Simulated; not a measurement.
# Gd3BBr3, PBE: a self-consistent calculation at fixed positions

Program: an electronic-structure code (development build), plane waves with its own PAW datasets. The cell is a known structure type with other elements put in, then strained and with its atoms displaced. It was generated, and needn't be a real material.

## Input

Lengths are in Å, energies in eV and positions fractional. Keys for the starting density, mixing and convergence are left out.

```yaml
crystal:
  lattice:
    - [5.819971, 0.003359, -0.001601]
    - [0.003359, 5.825968, -0.001328]
    - [-0.001601, -0.001328, 5.814518]
  atoms:
    - { symbol: Gd, position: [0.489239, 0.498911, 0.95625] }
    - { symbol: Gd, position: [0.009409, 0.508956, 0.493275] }
    - { symbol: Gd, position: [0.530413, 0.925551, 0.499517] }
    - { symbol: B, position: [0.513509, 0.495775, 0.538949] }
    - { symbol: Br, position: [0.480512, 0.002656, 0.99389] }
    - { symbol: Br, position: [0.030146, 0.449347, 0.040954] }
    - { symbol: Br, position: [0.987783, 0.010968, 0.462385] }
kpoints:
  mp_grid: { grid: [3, 3, 3], shift: [0.0, 0.5, 0.0] }
magnetization:
  spin_polarized: false
scf:
  occupations: { method: fermi_dirac }
  lower_state_search: "off"
hamiltonian:
  pseudopotentials: { kind: paw }
  xc: pbe
basis:
  ecutwfc: 420
```

## Result

- Free energy: -36488.3882 eV per cell, -5212.6269 eV per atom (its zero depends on the PAW datasets)
- Energy extrapolated to zero smearing: -36487.0919 eV per cell
- Valence electrons: 78
- k-points at the start of the run: 14
- Spin: not polarised

Electrons near each atom are the smooth valence density's integral over a sphere (radii in Å: Gd 1.40, B 1.15, Br 1.40). The spheres may overlap, only waves up to 11 Å⁻¹ are summed, and the values aren't ionic charges.

| Atom | Electrons |
|---|---|
| Gd 1 | 15.92 |
| Gd 2 | 15.87 |
| Gd 3 | 15.90 |
| B 4 | 2.46 |
| Br 5 | 6.18 |
| Br 6 | 6.22 |
| Br 7 | 6.20 |

Long-wave Fourier components of the smooth valence density, as its integral over the cell times exp(-iG·r), in electrons:

| h k l | d, Å | Re | Im |
|---|---|---|---|
| 0 1 0 | 5.826 | -13.6 | 5.31 |
| 1 0 0 | 5.820 | -12.1 | -0.11 |
| 0 0 1 | 5.814 | -12.8 | 1.60 |
| 1 1 0 | 4.120 | -14.6 | -2.21 |
| 0 1 -1 | 4.117 | -12.5 | -4.46 |
| 1 -1 0 | 4.115 | -11.9 | 10.8 |
| 0 1 1 | 4.115 | -13.2 | -11.2 |
| 1 0 -1 | 4.114 | -15.0 | 2.48 |
| 1 0 1 | 4.112 | -14.9 | -11.4 |
| 1 1 -1 | 3.363 | 22.1 | -2.09 |
| 1 1 1 | 3.360 | 21.6 | 6.00 |
| 1 -1 -1 | 3.359 | 20.0 | -9.55 |
| 1 -1 1 | 3.359 | 20.9 | -1.66 |
| 0 2 0 | 2.913 | 35.6 | 8.30 |

This state isn't known to be the ground state.
